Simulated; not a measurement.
# Pt3Zn, PBE: a self-consistent calculation at fixed positions

Program: an electronic-structure code (development build), plane waves with its own PAW datasets. The cell is strained, with displaced atoms. It was generated, and needn't be a real material.

## Input

Lengths are in Å, energies in eV and positions fractional. Keys for the starting density, mixing and convergence are left out.

```yaml
crystal:
  lattice:
    - [3.824173, 0.011667, -0.032669]
    - [0.011667, 4.015078, 0.02784]
    - [-0.032669, 0.02784, 3.901414]
  atoms:
    - { symbol: Pt, position: [0.990445, 0.555533, 0.48187] }
    - { symbol: Pt, position: [0.46897, 0.995555, 0.468489] }
    - { symbol: Pt, position: [0.517762, 0.496704, 0.069621] }
    - { symbol: Zn, position: [0.007339, 0.034726, 0.046135] }
kpoints:
  mp_grid: { grid: [5, 5, 5], shift: [0.5, 0.0, 0.0] }
magnetization:
  spin_polarized: false
scf:
  occupations: { method: fermi_dirac, width: 0.0116 }
  lower_state_search: "off"
hamiltonian:
  pseudopotentials: { kind: paw }
  xc: pbe
basis:
  ecutwfc: 420
```

## Result

- Free energy: -40887.6220 eV per cell, -10221.9055 eV per atom (its zero depends on the PAW datasets)
- Energy extrapolated to zero smearing: -40887.6211 eV per cell
- Valence electrons: 66
- k-points at the start of the run: 63
- Spin: not polarised

Electrons near each atom are the smooth valence density's integral over a sphere (radii in Å: Pt 1.40, Zn 1.40). The spheres may overlap, only waves up to 11 Å⁻¹ are summed, and the values aren't ionic charges.

| Atom | Electrons |
|---|---|
| Pt 1 | 17.24 |
| Pt 2 | 17.23 |
| Pt 3 | 17.26 |
| Zn 4 | 11.61 |

Long-wave Fourier components of the smooth valence density, as its integral over the cell times exp(-iG·r), in electrons:

| h k l | d, Å | Re | Im |
|---|---|---|---|
| 0 1 0 | 4.015 | -3.17 | 2.59 |
| 0 0 1 | 3.901 | -4.95 | -12.4 |
| 1 0 0 | 3.824 | -3.27 | -0.73 |
| 0 1 1 | 2.818 | -2.24 | -4.51 |
| 0 1 -1 | 2.778 | -1.90 | -6.64 |
| 1 1 0 | 2.777 | -1.66 | -2.39 |
| 1 -1 0 | 2.760 | -1.20 | -5.60 |
| 1 0 -1 | 2.754 | -1.64 | -0.74 |
| 1 0 1 | 2.708 | -1.47 | 4.53 |
| 1 -1 -1 | 2.277 | 29.0 | 7.51 |
| 1 1 -1 | 2.265 | 29.2 | -0.04 |
| 1 1 1 | 2.260 | 27.3 | -5.77 |
| 1 -1 1 | 2.230 | 26.9 | 1.59 |
| 0 2 0 | 2.007 | 23.5 | -6.17 |

This state isn't known to be the ground state.
